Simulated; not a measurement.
# Ga2NaK5P4, PBE: a self-consistent calculation at fixed positions

Program: an electronic-structure code (development build), plane waves with its own PAW datasets. The cell is a crystal's, with a point defect. It was generated, and needn't be a real material.

## Input

Lengths are in Å, energies in eV and positions fractional. Keys for the starting density, mixing and convergence are left out.

```yaml
crystal:
  lattice:
    - [-0.111926, 0.002494, 6.489935]
    - [6.832788, -0.105635, -0.115633]
    - [3.356627, 7.479408, -3.299962]
  atoms:
    - { symbol: Ga, position: [0.748907, 0.50259, 0.993094] }
    - { symbol: Ga, position: [0.256805, 0.490028, 0.004913] }
    - { symbol: Na, position: [0.25341, 0.998958, 0.997071] }
    - { symbol: K, position: [0.740864, 0.000739, 0.991534] }
    - { symbol: P, position: [0.60326, 0.60624, 0.187989] }
    - { symbol: P, position: [0.410808, 0.393738, 0.816801] }
    - { symbol: P, position: [0.91224, 0.799453, 0.815822] }
    - { symbol: P, position: [0.105553, 0.213939, 0.185355] }
    - { symbol: K, position: [0.823499, 0.42238, 0.64846] }
    - { symbol: K, position: [0.181609, 0.587275, 0.350221] }
    - { symbol: K, position: [0.676549, 0.069346, 0.350118] }
    - { symbol: K, position: [0.328666, 0.938562, 0.651414] }
kpoints:
  mp_grid: { grid: [3, 3, 3], shift: [0.5, 0.5, 0.5] }
magnetization:
  spin_polarized: false
scf:
  occupations: { method: fermi_dirac }
  lower_state_search: "off"
hamiltonian:
  pseudopotentials: { kind: paw }
  xc: pbe
basis:
  ecutwfc: 420
```

## Result

- Free energy: -19768.9087 eV per cell, -1647.4091 eV per atom (its zero depends on the PAW datasets)
- Energy extrapolated to zero smearing: -19768.9083 eV per cell
- Valence electrons: 100
- k-points at the start of the run: 14
- Spin: not polarised

Electrons near each atom are the smooth valence density's integral over a sphere (radii in Å: Ga 1.40, Na 1.40, K 1.40, P 1.39). The spheres may overlap, only waves up to 11 Å⁻¹ are summed, and the values aren't ionic charges.

| Atom | Electrons |
|---|---|
| Ga 1 | 11.97 |
| Ga 2 | 11.98 |
| Na 3 | 8.33 |
| K 4 | 7.98 |
| P 5 | 4.41 |
| P 6 | 4.44 |
| P 7 | 4.38 |
| P 8 | 4.40 |
| K 9 | 7.83 |
| K 10 | 7.83 |
| K 11 | 7.83 |
| K 12 | 7.83 |

Long-wave Fourier components of the smooth valence density, as its integral over the cell times exp(-iG·r), in electrons:

| h k l | d, Å | Re | Im |
|---|---|---|---|
| 0 0 1 | 7.531 | 29.0 | 0.66 |
| 0 1 0 | 6.292 | -11.3 | -0.54 |
| 0 1 1 | 6.147 | -11.2 | 0.20 |
| 1 0 -1 | 5.958 | 0.27 | -0.86 |
| 1 0 0 | 5.958 | -1.60 | -0.66 |
| 1 -1 -1 | 4.785 | 0.13 | -0.94 |
| 1 1 0 | 4.625 | -0.99 | -0.77 |
| 0 1 -1 | 4.106 | -7.19 | -1.13 |
| 1 -1 0 | 4.079 | -8.41 | -1.71 |
| 1 -1 -2 | 4.000 | 9.46 | -0.71 |
| 0 1 2 | 3.986 | -7.60 | 0.30 |
| 1 1 -1 | 3.978 | -10.9 | -0.83 |
| 1 0 -2 | 3.970 | 0.94 | -0.87 |
| 1 0 1 | 3.970 | -1.85 | -1.23 |

This state isn't known to be the ground state.
